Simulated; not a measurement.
# Ge4Nb4Ce4, a composed functional: a self-consistent calculation at fixed positions

Program: an electronic-structure code (development build), plane waves with its own PAW datasets. The cell is a known structure type with other elements put in, at an estimated volume. It was generated, and needn't be a real material.

## Input

Lengths are in Å, energies in eV and positions fractional. Keys for the starting density, mixing and convergence are left out.

```yaml
crystal:
  lattice:
    - [7.577203, 0.0, 0.0]
    - [0.0, 4.504666, 0.0]
    - [0.0, 0.0, 7.567793]
  atoms:
    - { symbol: Ge, position: [0.803, 0.25, 0.5955] }
    - { symbol: Ge, position: [0.697, 0.75, 0.0955] }
    - { symbol: Ge, position: [0.303, 0.25, 0.9045] }
    - { symbol: Ge, position: [0.197, 0.75, 0.4045] }
    - { symbol: Nb, position: [0.202, 0.25, 0.581] }
    - { symbol: Nb, position: [0.298, 0.75, 0.081] }
    - { symbol: Nb, position: [0.702, 0.25, 0.919] }
    - { symbol: Nb, position: [0.798, 0.75, 0.419] }
    - { symbol: Ce, position: [0.996, 0.25, 0.2084] }
    - { symbol: Ce, position: [0.504, 0.75, 0.7084] }
    - { symbol: Ce, position: [0.496, 0.25, 0.2916] }
    - { symbol: Ce, position: [0.004, 0.75, 0.7916] }
kpoints:
  mp_grid: { grid: [3, 4, 3], shift: [0.0, 0.5, 0.5] }
magnetization:
  spin_polarized: false
scf:
  occupations: { method: fermi_dirac }
  lower_state_search: "off"
hamiltonian:
  pseudopotentials: { kind: paw }
  xc:
    exchange: { pbe: { weight: 1.0, kappa: 1.038, mu: 0.2484 } }
    correlation: pbesol
basis:
  ecutwfc: 420
```

## Result

- Free energy: -62087.3417 eV per cell, -5173.9451 eV per atom (its zero depends on the PAW datasets)
- Energy extrapolated to zero smearing: -62086.9315 eV per cell
- Valence electrons: 156
- k-points at the start of the run: 8
- Spin: not polarised

Electrons near each atom are the smooth valence density's integral over a sphere (radii in Å: Ge 1.40, Nb 1.40, Ce 1.40). The spheres may overlap, only waves up to 11 Å⁻¹ are summed, and the values aren't ionic charges.

| Atom | Electrons |
|---|---|
| Ge 1 | 13.28 |
| Ge 2 | 13.28 |
| Ge 3 | 13.28 |
| Ge 4 | 13.28 |
| Nb 5 | 11.47 |
| Nb 6 | 11.47 |
| Nb 7 | 11.47 |
| Nb 8 | 11.47 |
| Ce 9 | 9.47 |
| Ce 10 | 9.47 |
| Ce 11 | 9.47 |
| Ce 12 | 9.47 |

Long-wave Fourier components of the smooth valence density, as its integral over the cell times exp(-iG·r), in electrons:

| h k l | d, Å | Re | Im |
|---|---|---|---|
| 1 0 1 | 5.355 | -15.1 | 0.00 |
| 1 0 -1 | 5.355 | -15.1 | 0.00 |
| 0 1 1 | 3.871 | 16.5 | 0.00 |
| 0 1 -1 | 3.871 | -16.5 | 0.00 |
| 2 0 0 | 3.789 | -37.0 | 0.00 |
| 0 0 2 | 3.784 | 11.5 | 0.00 |
| 1 1 1 | 3.447 | -6.34 | 0.00 |
| 1 1 -1 | 3.447 | -6.34 | 0.00 |
| 1 -1 1 | 3.447 | 6.34 | 0.00 |
| 1 -1 -1 | 3.447 | 6.34 | 0.00 |
| 2 0 1 | 3.388 | -4.89 | 0.00 |
| 2 0 -1 | 3.388 | 4.89 | 0.00 |
| 1 0 2 | 3.385 | 11.8 | 0.00 |
| 1 0 -2 | 3.385 | -11.8 | 0.00 |

This state isn't known to be the ground state.
